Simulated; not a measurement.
# HgO, r2SCAN: a self-consistent calculation at fixed positions

Program: an electronic-structure code (development build), plane waves with its own PAW datasets. The cell is a known structure type with other elements put in, at an estimated volume. It was generated, and needn't be a real material.

## Input

Lengths are in Å, energies in eV and positions fractional. Keys for the starting density, mixing and convergence are left out.

```yaml
crystal:
  lattice:
    - [3.159208, 0.0, 0.0]
    - [0.0, 3.159208, 0.0]
    - [0.0, 0.0, 3.159208]
  atoms:
    - { symbol: Hg, position: [0.0, 0.0, 0.0] }
    - { symbol: O, position: [0.5, 0.5, 0.5] }
kpoints:
  mp_grid: { grid: [6, 6, 6], shift: [0.5, 0.5, 0.5] }
magnetization:
  spin_polarized: false
scf:
  occupations: { method: fermi_dirac }
  lower_state_search: "off"
hamiltonian:
  pseudopotentials: { kind: paw }
  xc: r2scan
basis:
  ecutwfc: 500
```

## Result

- Free energy: -14393.3424 eV per cell, -7196.6712 eV per atom (its zero depends on the PAW datasets)
- Energy extrapolated to zero smearing: -14393.3301 eV per cell
- Valence electrons: 26
- k-points at the start of the run: 10
- Spin: not polarised

Electrons near each atom are the smooth valence density's integral over a sphere (radii in Å: Hg 1.40, O 0.95). The spheres may overlap, only waves up to 11 Å⁻¹ are summed, and the values aren't ionic charges.

| Atom | Electrons |
|---|---|
| Hg 1 | 18.26 |
| O 2 | 5.39 |

Long-wave Fourier components of the smooth valence density, as the integral over the cell of the density times exp(-iG·r), in electrons:

| h k l | d, Å | Re | Im |
|---|---|---|---|
| 0 0 1 | 3.159 | 8.37 | 0.00 |
| 0 1 0 | 3.159 | 8.37 | 0.00 |
| 1 0 0 | 3.159 | 8.37 | 0.00 |
| 0 1 1 | 2.234 | 12.6 | 0.00 |
| 0 1 -1 | 2.234 | 12.6 | 0.00 |
| 1 0 1 | 2.234 | 12.6 | 0.00 |
| 1 0 -1 | 2.234 | 12.6 | 0.00 |
| 1 1 0 | 2.234 | 12.6 | 0.00 |
| 1 -1 0 | 2.234 | 12.6 | 0.00 |
| 1 1 1 | 1.824 | 4.23 | 0.00 |
| 1 1 -1 | 1.824 | 4.23 | 0.00 |
| 1 -1 1 | 1.824 | 4.23 | 0.00 |
| 1 -1 -1 | 1.824 | 4.23 | 0.00 |
| 0 0 2 | 1.580 | 6.90 | 0.00 |

This state isn't known to be the ground state.
